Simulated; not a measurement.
# O4Co2Li2, r2SCAN: a self-consistent calculation at fixed positions

Program: an electronic-structure code (development build), plane waves with its own PAW datasets. The cell is a slab in vacuum. It was generated, and needn't be a real material.

## Input

Lengths are in Å, energies in eV and positions fractional. Keys for the starting density, mixing and convergence are left out.

```yaml
crystal:
  lattice:
    - [4.970782, 0.0, 0.0]
    - [-1.655023, 4.777415, 0.0]
    - [0.0, 0.0, 16.578322]
  atoms:
    - { symbol: O, position: [0.472984, 0.684822, 0.044616] }
    - { symbol: O, position: [0.983577, 0.687297, 0.136055] }
    - { symbol: O, position: [0.043461, 0.34989, 0.035722] }
    - { symbol: O, position: [0.466656, 0.288981, 0.126579] }
    - { symbol: Co, position: [0.240485, 0.986339, 0.044474], spin: 3.0 }
    - { symbol: Co, position: [0.748712, 0.017577, 0.129976], spin: 3.0 }
    - { symbol: Li, position: [0.777577, 0.510403, 0.051649] }
    - { symbol: Li, position: [0.254818, 0.50095, 0.127826] }
kpoints:
  mp_grid: { grid: [4, 4, 1], shift: [0.5, 0.5, 0.0] }
magnetization:
  spin_polarized: true
scf:
  occupations: { method: fermi_dirac }
hamiltonian:
  pseudopotentials: { kind: paw }
  xc: r2scan
basis:
  ecutwfc: 500
```

## Result

- Free energy: -12939.9057 eV per cell, -1617.4882 eV per atom (its zero depends on the PAW datasets)
- Energy extrapolated to zero smearing: -12939.8507 eV per cell
- Valence electrons: 64
- k-points at the start of the run: 8
- Spin: collinear
- Total spin moment of the cell: about 8.0 μB

Electrons near each atom are the smooth valence density's integral over a sphere (radii in Å: O 0.95, Co 1.39, Li 1.40). The spheres may overlap, only waves up to 11 Å⁻¹ are summed, and the values aren't ionic charges. The spin moments are the program's own, from other spheres that don't overlap.

| Atom | Electrons | Spin moment, μB |
|---|---|---|
| O 1 | 5.48 | 0.64 |
| O 2 | 5.51 | 0.47 |
| O 3 | 5.46 | 0.65 |
| O 4 | 5.53 | 0.52 |
| Co 5 | 15.91 | 2.59 |
| Co 6 | 15.71 | 2.58 |
| Li 7 | 4.30 | 0.00 |
| Li 8 | 4.73 | 0.00 |

Long-wave Fourier components of the smooth valence density, as its integral over the cell times exp(-iG·r), in electrons:

| h k l | d, Å | Re | Im |
|---|---|---|---|
| 0 0 1 | 16.578 | 52.0 | -31.6 |
| 0 0 2 | 8.289 | 24.0 | -46.3 |
| 0 0 3 | 5.526 | -2.70 | -39.3 |
| 0 1 0 | 4.777 | 15.6 | 0.17 |
| 1 0 0 | 4.697 | 1.08 | -2.96 |
| 0 1 1 | 4.591 | 12.2 | -7.91 |
| 0 1 -1 | 4.591 | 12.7 | 8.61 |
| 1 0 1 | 4.519 | 5.48 | -6.31 |
| 1 0 -1 | 4.519 | -3.74 | -5.87 |
| 0 0 4 | 4.145 | -14.3 | -20.1 |
| 0 1 2 | 4.139 | 4.78 | -11.3 |
| 0 1 -2 | 4.139 | 5.45 | 13.0 |
| 1 0 2 | 4.087 | 4.58 | -12.9 |
| 1 0 -2 | 4.087 | -3.45 | -12.9 |

A later search on this cell and these settings reached a state 1.6 meV per atom lower, so the state above isn't the ground state.
